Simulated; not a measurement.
# HgC4F6, r2SCAN: a self-consistent calculation at fixed positions

Program: an electronic-structure code (development build), plane waves with its own PAW datasets. The cell matches entry 4322527 of the Crystallography Open Database, at 1.004 times its volume per atom.

## Input

Lengths are in Å, energies in eV and positions fractional. Keys for the starting density, mixing and convergence are left out.

```yaml
crystal:
  lattice:
    - [4.962746, 0.0, 0.0]
    - [-1.693772, 5.485246, 0.0]
    - [-2.118299, -2.339821, 5.570692]
  atoms:
    - { symbol: Hg, position: [0.0, 0.0, 0.0] }
    - { symbol: C, position: [0.211, 0.131, 0.8091] }
    - { symbol: C, position: [0.789, 0.869, 0.1909] }
    - { symbol: F, position: [0.3881, 0.0127, 0.7443] }
    - { symbol: F, position: [0.6119, 0.9873, 0.2557] }
    - { symbol: C, position: [0.192, 0.324, 0.7372] }
    - { symbol: C, position: [0.808, 0.676, 0.2628] }
    - { symbol: F, position: [0.3306, 0.4104, 0.617] }
    - { symbol: F, position: [0.6694, 0.5896, 0.383] }
    - { symbol: F, position: [0.028, 0.4587, 0.7829] }
    - { symbol: F, position: [0.972, 0.5413, 0.2171] }
kpoints:
  mp_grid: { grid: [4, 4, 3], shift: [0.5, 0.0, 0.0] }
magnetization:
  spin_polarized: false
scf:
  occupations: { method: fermi_dirac }
  lower_state_search: "off"
hamiltonian:
  pseudopotentials: { kind: paw }
  xc: r2scan
basis:
  ecutwfc: 500
```

## Result

- Free energy: -19685.0685 eV per cell, -1789.5517 eV per atom (its zero depends on the PAW datasets)
- Energy extrapolated to zero smearing: -19685.0685 eV per cell
- Valence electrons: 78
- k-points at the start of the run: 24
- Spin: not polarised

Electrons near each atom are the smooth valence density's integral over a sphere (radii in Å: Hg 1.40, C 1.06, F 0.96). The spheres may overlap, only waves up to 11 Å⁻¹ are summed, and the values aren't ionic charges.

| Atom | Electrons |
|---|---|
| Hg 1 | 18.91 |
| C 2 | 4.86 |
| C 3 | 4.86 |
| F 4 | 6.85 |
| F 5 | 6.85 |
| C 6 | 5.66 |
| C 7 | 5.66 |
| F 8 | 6.92 |
| F 9 | 6.92 |
| F 10 | 6.88 |
| F 11 | 6.88 |

Long-wave Fourier components of the smooth valence density, as its integral over the cell times exp(-iG·r), in electrons:

| h k l | d, Å | Re | Im |
|---|---|---|---|
| 0 0 1 | 5.571 | 11.6 | 0.00 |
| 0 1 0 | 5.057 | 7.96 | 0.00 |
| 0 1 -1 | 4.776 | 4.55 | 0.00 |
| 1 0 -1 | 4.456 | -4.74 | 0.00 |
| 1 0 0 | 4.263 | 15.7 | 0.00 |
| 1 -1 0 | 4.237 | 15.5 | 0.00 |
| 1 -1 -1 | 3.568 | 7.93 | 0.00 |
| 1 -1 1 | 3.205 | 4.09 | 0.00 |
| 0 1 1 | 3.181 | 33.6 | 0.00 |
| 1 1 -1 | 3.156 | 7.47 | 0.00 |
| 1 0 -2 | 3.013 | 14.7 | 0.00 |
| 0 1 -2 | 2.975 | 12.7 | 0.00 |
| 1 0 1 | 2.838 | 40.4 | 0.00 |
| 0 0 2 | 2.785 | -13.7 | 0.00 |

This state isn't known to be the ground state.
